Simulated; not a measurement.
# InS2Rb, a composed functional: a self-consistent calculation at fixed positions

Program: an electronic-structure code (development build), plane waves with its own PAW datasets. The cell is a known structure type with other elements put in, at an estimated volume. It was generated, and needn't be a real material.

## Input

Lengths are in Å, energies in eV and positions fractional. Keys for the starting density, mixing and convergence are left out.

```yaml
crystal:
  lattice:
    - [2.085739, 3.612604, 0.0]
    - [-2.085739, 3.612604, 0.0]
    - [0.0, -2.408403, 7.478029]
  atoms:
    - { symbol: In, position: [0.5, 0.5, 0.5] }
    - { symbol: S, position: [0.2334, 0.2334, 0.7002] }
    - { symbol: S, position: [0.7666, 0.7666, 0.2998] }
    - { symbol: Rb, position: [0.0, 0.0, 0.0] }
kpoints:
  mp_grid: { grid: [5, 5, 3], shift: [0.0, 0.0, 0.5] }
magnetization:
  spin_polarized: false
scf:
  occupations: { method: fermi_dirac }
  lower_state_search: "off"
hamiltonian:
  pseudopotentials: { kind: paw }
  xc: { exchange: rpbe, correlation: pbe }
basis:
  ecutwfc: 420
```

## Result

- Free energy: -10694.6361 eV per cell, -2673.6590 eV per atom (its zero depends on the PAW datasets)
- Energy extrapolated to zero smearing: -10694.6361 eV per cell
- Valence electrons: 34
- k-points at the start of the run: 24
- Spin: not polarised

Electrons near each atom are the smooth valence density's integral over a sphere (radii in Å: In 1.40, S 1.32, Rb 1.40). The spheres may overlap, only waves up to 11 Å⁻¹ are summed, and the values aren't ionic charges.

| Atom | Electrons |
|---|---|
| In 1 | 11.14 |
| S 2 | 5.23 |
| S 3 | 5.23 |
| Rb 4 | 7.49 |

Long-wave Fourier components of the smooth valence density, as the integral over the cell of the density times exp(-iG·r), in electrons:

| h k l | d, Å | Re | Im |
|---|---|---|---|
| 0 0 1 | 7.478 | -7.25 | 0.00 |
| 0 0 2 | 3.739 | 8.17 | 0.00 |
| 1 0 0 | 3.567 | -2.73 | 0.00 |
| 1 1 -1 | 3.567 | -2.73 | 0.00 |
| 0 1 0 | 3.567 | -2.73 | 0.00 |
| 1 0 -1 | 3.439 | 6.77 | 0.00 |
| 1 1 0 | 3.439 | 6.77 | 0.00 |
| 0 1 -1 | 3.439 | 6.77 | 0.00 |
| 1 0 1 | 3.037 | 16.8 | 0.00 |
| 0 1 1 | 3.037 | 16.8 | 0.00 |
| 1 1 -2 | 3.037 | 16.8 | 0.00 |
| 1 0 -2 | 2.814 | -0.94 | 0.00 |
| 0 1 -2 | 2.814 | -0.94 | 0.00 |
| 1 1 1 | 2.814 | -0.94 | 0.00 |

This state isn't known to be the ground state.
